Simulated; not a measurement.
# FeF6Rb2K, a composed functional +U: a self-consistent calculation at fixed positions

Program: an electronic-structure code (development build), plane waves with its own PAW datasets. The cell is strained, with displaced atoms. It was generated, and needn't be a real material.

## Input

Lengths are in Å, energies in eV and positions fractional. Keys for the starting density, mixing and convergence are left out.

```yaml
crystal:
  lattice:
    - [0.116289, 4.593935, 4.454604]
    - [4.319408, 0.137241, 4.433652]
    - [4.278287, 4.531862, 0.178362]
  atoms:
    - { symbol: Fe, position: [0.009006, 0.004014, 0.981826] }
    - { symbol: F, position: [0.800597, 0.23117, 0.203422] }
    - { symbol: F, position: [0.192872, 0.790841, 0.22982] }
    - { symbol: F, position: [0.212152, 0.772184, 0.788722] }
    - { symbol: F, position: [0.780519, 0.228408, 0.775006] }
    - { symbol: F, position: [0.209661, 0.216475, 0.77864] }
    - { symbol: F, position: [0.76053, 0.81343, 0.210246] }
    - { symbol: Rb, position: [0.231095, 0.253414, 0.260762] }
    - { symbol: Rb, position: [0.752292, 0.750519, 0.741468] }
    - { symbol: K, position: [0.488156, 0.499969, 0.505636] }
kpoints:
  mp_grid: { grid: [4, 4, 4], shift: [0.5, 0.5, 0.5] }
magnetization:
  spin_polarized: false
scf:
  occupations: { method: cold, width: 0.0198 }
  lower_state_search: "off"
hamiltonian:
  pseudopotentials: { kind: paw }
  xc: { exchange: rpbe, correlation: pbe }
  hubbard:
    projectors: all-electron-ortho-atomic
    sites: [{ species: Fe, l: d, u_eff: 3.01 }]
basis:
  ecutwfc: 420
```

## Result

- Free energy: -17443.5344 eV per cell, -1744.3534 eV per atom (its zero depends on the PAW datasets)
- Energy extrapolated to zero smearing: -17443.5339 eV per cell
- Valence electrons: 85
- k-points at the start of the run: 32
- Spin: not polarised

Electrons near each atom are the smooth valence density's integral over a sphere (radii in Å: Fe 1.40, F 0.96, Rb 1.40, K 1.40). The spheres may overlap, only waves up to 11 Å⁻¹ are summed, and the values aren't ionic charges.

| Atom | Electrons |
|---|---|
| Fe 1 | 16.84 |
| F 2 | 6.73 |
| F 3 | 6.72 |
| F 4 | 6.76 |
| F 5 | 6.72 |
| F 6 | 6.75 |
| F 7 | 6.71 |
| Rb 8 | 7.47 |
| Rb 9 | 7.47 |
| K 10 | 7.96 |

Eigenvalues of the Hubbard occupation matrices (for one spin):

- Fe 1 3d: 0.23 0.26 0.60 1.00 1.00

Long-wave Fourier components of the smooth valence density, as its integral over the cell times exp(-iG·r), in electrons:

| h k l | d, Å | Re | Im |
|---|---|---|---|
| 1 1 1 | 5.199 | 14.4 | 0.27 |
| 1 0 0 | 5.013 | 16.7 | -0.83 |
| 0 1 0 | 4.993 | 14.7 | -0.89 |
| 0 0 1 | 4.925 | 13.9 | 1.89 |
| 1 0 1 | 4.490 | 21.4 | 1.12 |
| 1 1 0 | 4.349 | 21.6 | -1.40 |
| 0 1 1 | 4.238 | 21.2 | -0.71 |
| 2 1 1 | 3.196 | 16.8 | -1.91 |
| 1 1 2 | 3.107 | 15.5 | 2.78 |
| 1 2 1 | 3.092 | 16.1 | 0.85 |
| 1 -1 0 | 3.058 | 15.8 | 1.52 |
| 0 1 -1 | 3.057 | 15.8 | -0.10 |
| 1 0 -1 | 2.982 | 15.5 | 0.23 |
| 2 1 2 | 2.741 | 2.85 | 0.40 |

This state isn't known to be the ground state.
